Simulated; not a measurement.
# Ni2P4, HSE06: a self-consistent calculation at fixed positions

Program: an electronic-structure code (development build), plane waves with its own PAW datasets. The cell matches entry 1537575 of the Crystallography Open Database, at 1.020 times its volume per atom.

## Input

Lengths are in Å, energies in eV and positions fractional. Keys for the starting density, mixing and convergence are left out.

```yaml
crystal:
  lattice:
    - [3.204103, 2.826113, 0.0]
    - [3.204103, -2.826113, 0.0]
    - [-2.796549, 0.0, -4.931087]
  atoms:
    - { symbol: Ni, position: [0.0, 0.0, 0.0], spin: 2.0 }
    - { symbol: Ni, position: [0.5, 0.5, 0.5], spin: 2.0 }
    - { symbol: P, position: [0.3139, 0.5837, 0.8363], spin: 0.0 }
    - { symbol: P, position: [0.9163, 0.1861, 0.6637], spin: 0.0 }
    - { symbol: P, position: [0.6861, 0.4163, 0.1637], spin: 0.0 }
    - { symbol: P, position: [0.0837, 0.8139, 0.3363], spin: 0.0 }
kpoints:
  mp_grid: { grid: [3, 3, 2], shift: [0, 0, 0] }
magnetization:
  spin_polarized: true
scf:
  occupations: { method: fermi_dirac }
hamiltonian:
  pseudopotentials: { kind: paw }
  xc: hse06
basis:
  ecutwfc: 420
```

## Result

The hybrid ran on the mesh above. Its free energy and density were then corrected to a 5×5×4 mesh, by adding the change that a PBE run showed between the two meshes.

- Free energy: -14702.7814 eV per cell, -2450.4636 eV per atom (its zero depends on the PAW datasets)
- Valence electrons: 56
- k-points at the start of the run: 8
- Spin: collinear, with every site's spin moment under 0.01 μB

Electrons near each atom are the smooth valence density's integral over a sphere (radii in Å: Ni 1.38, P 1.39). The spheres may overlap, only waves up to 11 Å⁻¹ are summed, and the values aren't ionic charges.

| Atom | Electrons |
|---|---|
| Ni 1 | 18.16 |
| Ni 2 | 18.16 |
| P 3 | 4.92 |
| P 4 | 4.92 |
| P 5 | 4.92 |
| P 6 | 4.92 |

Long-wave Fourier components of the smooth valence density, as its integral over the cell times exp(-iG·r), in electrons:

| h k l | d, Å | Re | Im |
|---|---|---|---|
| 1 0 0 | 3.969 | 2.58 | 0.00 |
| 0 1 0 | 3.969 | -2.58 | 0.00 |
| 1 0 -1 | 3.815 | 24.9 | 0.00 |
| 0 1 -1 | 3.815 | 24.9 | 0.00 |
| 1 -1 0 | 2.826 | 25.8 | 0.00 |
| 1 1 0 | 2.787 | 31.1 | 0.00 |
| 0 1 1 | 2.668 | 25.0 | 0.00 |
| 1 0 1 | 2.668 | 25.0 | 0.00 |
| 1 1 -2 | 2.585 | 26.1 | 0.00 |
| 0 1 -2 | 2.530 | 3.24 | 0.00 |
| 1 0 -2 | 2.530 | -3.24 | 0.00 |
| 0 0 2 | 2.466 | 22.6 | 0.00 |
| 1 -1 1 | 2.452 | -3.34 | 0.00 |
| 1 -1 -1 | 2.452 | 3.34 | 0.00 |

This state isn't known to be the ground state.
